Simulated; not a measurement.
# Tl2Na6, PBE: a self-consistent calculation at fixed positions

Program: an electronic-structure code (development build), plane waves with its own PAW datasets. The cell is a known structure type with other elements put in, at an estimated volume. It was generated, and needn't be a real material.

## Input

Lengths are in Å, energies in eV and positions fractional. Keys for the starting density, mixing and convergence are left out.

```yaml
crystal:
  lattice:
    - [2.704136, 4.683696, 0.0]
    - [-2.704136, 4.683696, 0.0]
    - [0.0, 0.0, 9.570837]
  atoms:
    - { symbol: Tl, position: [0.3333, 0.3334, 0.25] }
    - { symbol: Tl, position: [0.6666, 0.6667, 0.75] }
    - { symbol: Na, position: [0.0, 0.0, 0.25] }
    - { symbol: Na, position: [0.0, 0.0, 0.75] }
    - { symbol: Na, position: [0.3333, 0.3334, 0.583] }
    - { symbol: Na, position: [0.6666, 0.6667, 0.083] }
    - { symbol: Na, position: [0.3333, 0.3334, 0.917] }
    - { symbol: Na, position: [0.6667, 0.6667, 0.417] }
kpoints:
  mp_grid: { grid: [4, 4, 2], shift: [0.0, 0.0, 0.0] }
magnetization:
  spin_polarized: false
scf:
  occupations: { method: fermi_dirac }
  lower_state_search: "off"
hamiltonian:
  pseudopotentials: { kind: paw }
  xc: pbe
basis:
  ecutwfc: 420
```

## Result

- Free energy: -31807.2617 eV per cell, -3975.9077 eV per atom (its zero depends on the PAW datasets)
- Energy extrapolated to zero smearing: -31807.1848 eV per cell
- Valence electrons: 80
- k-points at the start of the run: 20
- Spin: not polarised

Electrons near each atom are the smooth valence density's integral over a sphere (radii in Å: Tl 1.40, Na 1.40). The spheres may overlap, only waves up to 11 Å⁻¹ are summed, and the values aren't ionic charges.

| Atom | Electrons |
|---|---|
| Tl 1 | 11.30 |
| Tl 2 | 11.30 |
| Na 3 | 8.30 |
| Na 4 | 8.30 |
| Na 5 | 8.27 |
| Na 6 | 8.27 |
| Na 7 | 8.27 |
| Na 8 | 8.27 |

Long-wave Fourier components of the smooth valence density, as its integral over the cell times exp(-iG·r), in electrons:

| h k l | d, Å | Re | Im |
|---|---|---|---|
| 0 0 2 | 4.785 | -19.8 | 0.00 |
| 0 1 0 | 4.684 | -9.84 | 0.01 |
| 1 0 0 | 4.684 | -9.83 | -0.01 |
| 1 1 0 | 4.684 | -9.83 | 0.00 |
| 0 1 1 | 4.207 | -3.10 | 0.00 |
| 0 1 -1 | 4.207 | 3.10 | 0.00 |
| 1 0 1 | 4.207 | -3.11 | -0.01 |
| 1 0 -1 | 4.207 | 3.10 | 0.00 |
| 1 1 1 | 4.207 | 3.11 | 0.00 |
| 1 1 -1 | 4.207 | -3.10 | 0.00 |
| 0 1 2 | 3.347 | -13.1 | 0.00 |
| 0 1 -2 | 3.347 | -13.1 | 0.00 |
| 1 0 2 | 3.347 | -13.1 | 0.00 |
| 1 0 -2 | 3.347 | -13.1 | 0.00 |

This state isn't known to be the ground state.
